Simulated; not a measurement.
# Sr2Cd4Zn, a composed functional: a self-consistent calculation at fixed positions

Program: an electronic-structure code (development build), plane waves with its own PAW datasets. The cell is a crystal's, with a point defect. It was generated, and needn't be a real material.

## Input

Lengths are in Å, energies in eV and positions fractional. Keys for the starting density, mixing and convergence are left out.

```yaml
crystal:
  lattice:
    - [-2.796051, 4.21424, 4.417122]
    - [5.389457, -0.064901, -0.059498]
    - [2.693053, 4.141835, -4.410011]
  atoms:
    - { symbol: Sr, position: [0.303923, 0.032056, 0.216402] }
    - { symbol: Sr, position: [0.702841, 0.933355, 0.78618] }
    - { symbol: Cd, position: [0.878929, 0.340614, 0.211203] }
    - { symbol: Cd, position: [0.269618, 0.333771, 0.610797] }
    - { symbol: Cd, position: [0.102158, 0.68324, 0.789006] }
    - { symbol: Cd, position: [0.729177, 0.657152, 0.394969] }
    - { symbol: Zn, position: [0.615868, 0.389551, 0.82559] }
kpoints:
  mp_grid: { grid: [2, 3, 2], shift: [0, 0, 0] }
magnetization:
  spin_polarized: false
scf:
  occupations: { method: fermi_dirac }
hamiltonian:
  pseudopotentials: { kind: paw }
  xc: { exchange: pbesol, correlation: pbesol, exx: { coeff: 0.114 } }
basis:
  ecutwfc: 420
```

## Result

The hybrid ran on the mesh above. Its free energy and density were then corrected to a 3×4×3 mesh, by adding the change that a PBEsol run showed between the two meshes.

- Free energy: -43064.5774 eV per cell, -6152.0825 eV per atom (its zero depends on the PAW datasets)
- Valence electrons: 112
- k-points at the start of the run: 8
- Spin: not polarised

Electrons near each atom are the smooth valence density's integral over a sphere (radii in Å: Sr 1.40, Cd 1.40, Zn 1.40). The spheres may overlap, only waves up to 11 Å⁻¹ are summed, and the values aren't ionic charges.

| Atom | Electrons |
|---|---|
| Sr 1 | 7.98 |
| Sr 2 | 8.06 |
| Cd 3 | 18.72 |
| Cd 4 | 18.79 |
| Cd 5 | 18.70 |
| Cd 6 | 18.72 |
| Zn 7 | 11.46 |

Long-wave Fourier components of the smooth valence density, as its integral over the cell times exp(-iG·r), in electrons:

| h k l | d, Å | Re | Im |
|---|---|---|---|
| 1 0 0 | 6.052 | 9.82 | 8.93 |
| 0 0 1 | 6.044 | -10.9 | 10.1 |
| 1 -1 -1 | 4.636 | -29.4 | -10.1 |
| 1 -1 0 | 4.579 | 0.99 | -14.9 |
| 0 1 0 | 4.545 | -28.3 | -4.41 |
| 0 1 1 | 4.478 | 0.22 | -7.21 |
| 1 0 -1 | 4.383 | -17.9 | 8.31 |
| 1 0 1 | 4.177 | 27.5 | -1.99 |
| 2 -1 -1 | 3.198 | -17.4 | 0.41 |
| 1 -1 -2 | 3.161 | 8.43 | 5.81 |
| 2 -1 0 | 3.137 | -21.9 | 3.40 |
| 0 1 -1 | 3.135 | 13.9 | 2.25 |
| 1 -1 1 | 3.106 | -24.2 | 0.14 |
| 1 1 0 | 3.105 | -12.6 | -1.54 |

This state isn't known to be the ground state.
